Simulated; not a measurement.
# Cd2GaAgS4, PBE: a self-consistent calculation at fixed positions

Program: an electronic-structure code (development build), plane waves with its own PAW datasets. The cell is a known structure type with other elements put in, at an estimated volume. It was generated, and needn't be a real material.

## Input

Lengths are in Å, energies in eV and positions fractional. Keys for the starting density, mixing and convergence are left out.

```yaml
crystal:
  lattice:
    - [0.0, 5.717347, 0.0]
    - [5.717347, 0.0, 0.0]
    - [2.858674, 2.858674, -5.643836]
  atoms:
    - { symbol: Cd, position: [0.75, 0.25, 0.5] }
    - { symbol: Cd, position: [0.25, 0.75, 0.5] }
    - { symbol: Ga, position: [0.0, 0.0, 0.0] }
    - { symbol: Ag, position: [0.5, 0.5, 0.0] }
    - { symbol: S, position: [0.62745, 0.62745, 0.25288] }
    - { symbol: S, position: [0.37255, 0.88033, 0.74712] }
    - { symbol: S, position: [0.11967, 0.11967, 0.25288] }
    - { symbol: S, position: [0.88033, 0.37255, 0.74712] }
kpoints:
  mp_grid: { grid: [4, 4, 3], shift: [0.5, 0.5, 0.5] }
magnetization:
  spin_polarized: false
scf:
  occupations: { method: fermi_dirac }
  lower_state_search: "off"
hamiltonian:
  pseudopotentials: { kind: paw }
  xc: pbe
basis:
  ecutwfc: 420
```

## Result

- Free energy: -31494.7964 eV per cell, -3936.8495 eV per atom (its zero depends on the PAW datasets)
- Energy extrapolated to zero smearing: -31494.7963 eV per cell
- Valence electrons: 96
- k-points at the start of the run: 16
- Spin: not polarised

Electrons near each atom are the smooth valence density's integral over a sphere (radii in Å: Cd 1.40, Ga 1.40, Ag 1.40, S 1.32). The spheres may overlap, only waves up to 11 Å⁻¹ are summed, and the values aren't ionic charges.

| Atom | Electrons |
|---|---|
| Cd 1 | 18.90 |
| Cd 2 | 18.90 |
| Ga 3 | 11.87 |
| Ag 4 | 18.12 |
| S 5 | 5.41 |
| S 6 | 5.41 |
| S 7 | 5.41 |
| S 8 | 5.41 |

Long-wave Fourier components of the smooth valence density, as the integral over the cell of the density times exp(-iG·r), in electrons:

| h k l | d, Å | Re | Im |
|---|---|---|---|
| 0 0 1 | 5.644 | -7.30 | 0.00 |
| 0 1 0 | 5.100 | -4.90 | 0.00 |
| 0 1 1 | 5.100 | -4.90 | 0.00 |
| 1 0 0 | 5.100 | -4.90 | 0.00 |
| 1 0 1 | 5.100 | -4.90 | 0.00 |
| 1 1 1 | 4.043 | -6.23 | 0.00 |
| 1 -1 0 | 4.043 | -6.23 | 0.00 |
| 1 1 0 | 3.287 | 51.3 | -12.2 |
| 1 1 2 | 3.287 | 51.3 | 12.2 |
| 1 -1 1 | 3.287 | 51.3 | -12.2 |
| 1 -1 -1 | 3.287 | 51.3 | 12.2 |
| 0 1 2 | 3.143 | -4.14 | 0.00 |
| 0 1 -1 | 3.143 | -4.14 | 0.00 |
| 1 0 2 | 3.143 | -4.14 | 0.00 |

This state isn't known to be the ground state.
